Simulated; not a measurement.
# In2Sb4S8Br2, RPBE: a self-consistent calculation at fixed positions

Program: an electronic-structure code (development build), plane waves with its own PAW datasets. The cell is strained, with displaced atoms. It was generated, and needn't be a real material.

## Input

Lengths are in Å, energies in eV and positions fractional. Keys for the starting density, mixing and convergence are left out.

```yaml
crystal:
  lattice:
    - [0.027919, 3.884743, 0.012987]
    - [10.067014, -1.869536, 0.042067]
    - [-4.444275, 1.876308, -10.181626]
  atoms:
    - { symbol: In, position: [0.347588, 0.107123, 0.435061] }
    - { symbol: In, position: [0.64335, 0.883901, 0.556703] }
    - { symbol: Sb, position: [0.009563, 0.306904, 0.210981] }
    - { symbol: Sb, position: [0.960547, 0.689904, 0.786929] }
    - { symbol: Sb, position: [0.704143, 0.327974, 0.90731] }
    - { symbol: Sb, position: [0.295675, 0.67869, 0.100741] }
    - { symbol: S, position: [0.178304, 0.070164, 0.655037] }
    - { symbol: S, position: [0.795498, 0.926157, 0.361197] }
    - { symbol: S, position: [0.332108, 0.500597, 0.875965] }
    - { symbol: S, position: [0.6509, 0.492188, 0.120709] }
    - { symbol: S, position: [0.086472, 0.161764, 0.968182] }
    - { symbol: S, position: [0.918134, 0.815966, 0.008023] }
    - { symbol: S, position: [0.46751, 0.122598, 0.210149] }
    - { symbol: S, position: [0.523121, 0.85436, 0.782552] }
    - { symbol: Br, position: [0.871, 0.328356, 0.533497] }
    - { symbol: Br, position: [0.117361, 0.679482, 0.473473] }
kpoints:
  mp_grid: { grid: [5, 2, 2], shift: [0.0, 0.5, 0.0] }
magnetization:
  spin_polarized: false
scf:
  occupations: { method: fermi_dirac, width: 0.0773 }
  lower_state_search: "off"
hamiltonian:
  pseudopotentials: { kind: paw }
  xc: rpbe
basis:
  ecutwfc: 420
```

## Result

- Free energy: -50013.3996 eV per cell, -3125.8375 eV per atom (its zero depends on the PAW datasets)
- Energy extrapolated to zero smearing: -50013.3996 eV per cell
- Valence electrons: 148
- k-points at the start of the run: 10
- Spin: not polarised

Electrons near each atom are the smooth valence density's integral over a sphere (radii in Å: In 1.40, Sb 1.40, S 1.32, Br 1.40). The spheres may overlap, only waves up to 11 Å⁻¹ are summed, and the values aren't ionic charges.

| Atom | Electrons |
|---|---|
| In 1 | 11.41 |
| In 2 | 11.50 |
| Sb 3 | 12.89 |
| Sb 4 | 13.11 |
| Sb 5 | 13.04 |
| Sb 6 | 12.92 |
| S 7 | 5.31 |
| S 8 | 5.43 |
| S 9 | 5.39 |
| S 10 | 5.47 |
| S 11 | 5.22 |
| S 12 | 5.39 |
| S 13 | 5.24 |
| S 14 | 5.31 |
| Br 15 | 6.09 |
| Br 16 | 6.14 |

Long-wave Fourier components of the smooth valence density, as its integral over the cell times exp(-iG·r), in electrons:

| h k l | d, Å | Re | Im |
|---|---|---|---|
| 0 0 1 | 10.166 | 9.22 | 0.54 |
| 0 1 0 | 9.216 | 1.53 | 1.53 |
| 0 1 -1 | 8.839 | -13.3 | -0.31 |
| 0 1 1 | 5.764 | -44.0 | -1.91 |
| 0 1 -2 | 5.490 | -3.47 | -0.89 |
| 0 0 2 | 5.083 | 10.1 | 0.84 |
| 0 2 -1 | 5.033 | -8.95 | -0.17 |
| 0 2 0 | 4.608 | -24.9 | 0.35 |
| 0 2 -2 | 4.419 | 4.44 | 1.35 |
| 0 1 2 | 3.841 | 16.5 | 1.41 |
| 1 0 0 | 3.807 | 7.55 | 1.57 |
| 1 -1 1 | 3.781 | 11.6 | 1.75 |
| 0 1 -3 | 3.704 | -17.4 | -0.40 |
| 1 0 1 | 3.684 | -7.56 | 1.16 |

This state isn't known to be the ground state.
